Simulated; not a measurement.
# Se6Lu4, r2SCAN: a self-consistent calculation at fixed positions

Program: an electronic-structure code (development build), plane waves with its own PAW datasets. The cell is a known structure type with other elements put in, at an estimated volume. It was generated, and needn't be a real material.

## Input

Lengths are in Å, energies in eV and positions fractional. Keys for the starting density, mixing and convergence are left out.

```yaml
crystal:
  lattice:
    - [3.248303, -2.218331, -5.737956]
    - [-3.248303, 6.151841, 0.0]
    - [4.201226, 2.218331, 5.737956]
  atoms:
    - { symbol: Se, position: [0.5, 0.95, 0.75] }
    - { symbol: Se, position: [0.8, 0.55, 0.75] }
    - { symbol: Se, position: [0.2, 0.25, 0.75] }
    - { symbol: Se, position: [0.5, 0.05, 0.25] }
    - { symbol: Se, position: [0.2, 0.45, 0.25] }
    - { symbol: Se, position: [0.8, 0.75, 0.25] }
    - { symbol: Lu, position: [0.7, 0.35, 0.05] }
    - { symbol: Lu, position: [0.3, 0.15, 0.45] }
    - { symbol: Lu, position: [0.3, 0.65, 0.95] }
    - { symbol: Lu, position: [0.7, 0.85, 0.55] }
kpoints:
  mp_grid: { grid: [4, 3, 3], shift: [0.0, 0.0, 0.0] }
magnetization:
  spin_polarized: false
scf:
  occupations: { method: fermi_dirac }
  lower_state_search: "off"
hamiltonian:
  pseudopotentials: { kind: paw }
  xc: r2scan
basis:
  ecutwfc: 500
```

## Result

- Free energy: -91864.1531 eV per cell, -9186.4153 eV per atom (its zero depends on the PAW datasets)
- Energy extrapolated to zero smearing: -91864.1531 eV per cell
- Valence electrons: 196
- k-points at the start of the run: 19
- Spin: not polarised

Electrons near each atom are the smooth valence density's integral over a sphere (radii in Å: Se 1.40, Lu 1.40). The spheres may overlap, only waves up to 11 Å⁻¹ are summed, and the values aren't ionic charges.

| Atom | Electrons |
|---|---|
| Se 1 | 15.25 |
| Se 2 | 15.25 |
| Se 3 | 15.25 |
| Se 4 | 15.25 |
| Se 5 | 15.25 |
| Se 6 | 15.25 |
| Lu 7 | 22.82 |
| Lu 8 | 22.82 |
| Lu 9 | 22.82 |
| Lu 10 | 22.82 |

Long-wave Fourier components of the smooth valence density, as the integral over the cell of the density times exp(-iG·r), in electrons:

| h k l | d, Å | Re | Im |
|---|---|---|---|
| 0 1 -1 | 5.074 | -36.8 | 0.00 |
| 1 -1 -1 | 5.074 | -36.8 | 0.00 |
| 1 0 0 | 5.074 | -36.8 | 0.00 |
| 0 1 1 | 3.708 | -52.0 | 0.00 |
| 1 0 -2 | 3.708 | -52.0 | 0.00 |
| 1 -1 1 | 3.708 | -52.0 | 0.00 |
| 1 -2 0 | 3.478 | 39.9 | 0.00 |
| 2 -1 -1 | 3.478 | 39.9 | 0.00 |
| 1 1 -1 | 3.478 | 39.9 | 0.00 |
| 0 0 2 | 3.137 | -10.7 | 0.00 |
| 1 1 -2 | 3.042 | 55.1 | 0.00 |
| 1 -2 1 | 3.042 | -55.1 | 0.00 |
| 1 -2 -1 | 3.042 | 55.1 | 0.00 |
| 2 -1 0 | 3.042 | 55.1 | 0.00 |

This state isn't known to be the ground state.
